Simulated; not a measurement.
# TbF4, r2SCAN: a self-consistent calculation at fixed positions

Program: an electronic-structure code (development build), plane waves with its own PAW datasets. The system is an isolated atom, molecule or cluster in a periodic box.

## Input

Lengths are in Å, energies in eV and positions fractional. Keys for the starting density, mixing and convergence are left out.

```yaml
crystal:
  lattice:
    - [13.617339, 0.0, 0.0]
    - [0.0, 13.617339, 0.0]
    - [0.0, 0.0, 13.617339]
  atoms:
    - { symbol: Tb, position: [0.5, 0.5, 0.5], spin: 6 }
    - { symbol: F, position: [0.685140335, 0.5, 0.5] }
    - { symbol: F, position: [0.5, 0.685140335, 0.5] }
    - { symbol: F, position: [0.314859665, 0.5, 0.5] }
    - { symbol: F, position: [0.5, 0.314859665, 0.5] }
kpoints:
  mp_grid: { grid: [1, 1, 1], shift: [0.0, 0.0, 0.0] }
magnetization:
  spin_polarized: true
scf:
  occupations: { method: gaussian, width: 0.1367 }
hamiltonian:
  pseudopotentials: { kind: paw }
  xc: r2scan
total_charge: -1
basis:
  ecutwfc: 500
```

## Result

- Free energy: -13200.9989 eV per cell, -2640.1998 eV per atom (its zero depends on the PAW datasets)
- Energy extrapolated to zero smearing: -13200.9989 eV per cell
- Valence electrons: 48
- k-points at the start of the run: 1
- Spin: collinear
- Total spin moment of the cell: about 6.0 μB

Electrons near each atom are the smooth valence density's integral over a sphere (radii in Å: Tb 1.40, F 0.96). The spheres may overlap, only waves up to 11 Å⁻¹ are summed, and the values aren't ionic charges. The spin moments are the program's own, from other spheres that don't overlap.

| Atom | Electrons | Spin moment, μB |
|---|---|---|
| Tb 1 | 16.30 | 5.87 |
| F 2 | 6.63 | 0.02 |
| F 3 | 6.63 | 0.02 |
| F 4 | 6.63 | 0.02 |
| F 5 | 6.63 | 0.02 |

Long-wave Fourier components of the smooth valence density, as its integral over the cell times exp(-iG·r), in electrons:

| h k l | d, Å | Re | Im |
|---|---|---|---|
| 0 0 1 | 13.617 | -47.1 | 0.00 |
| 0 1 0 | 13.617 | -38.0 | 0.00 |
| 1 0 0 | 13.617 | -38.0 | 0.00 |
| 0 1 1 | 9.629 | 37.3 | 0.00 |
| 0 1 -1 | 9.629 | 37.3 | 0.00 |
| 1 0 1 | 9.629 | 37.3 | 0.00 |
| 1 0 -1 | 9.629 | 37.3 | 0.00 |
| 1 1 0 | 9.629 | 28.3 | 0.00 |
| 1 -1 0 | 9.629 | 28.3 | 0.00 |
| 1 1 1 | 7.862 | -27.8 | 0.00 |
| 1 1 -1 | 7.862 | -27.8 | 0.00 |
| 1 -1 1 | 7.862 | -27.8 | 0.00 |
| 1 -1 -1 | 7.862 | -27.8 | 0.00 |
| 0 0 2 | 6.809 | 44.6 | 0.00 |

This state isn't known to be the ground state.
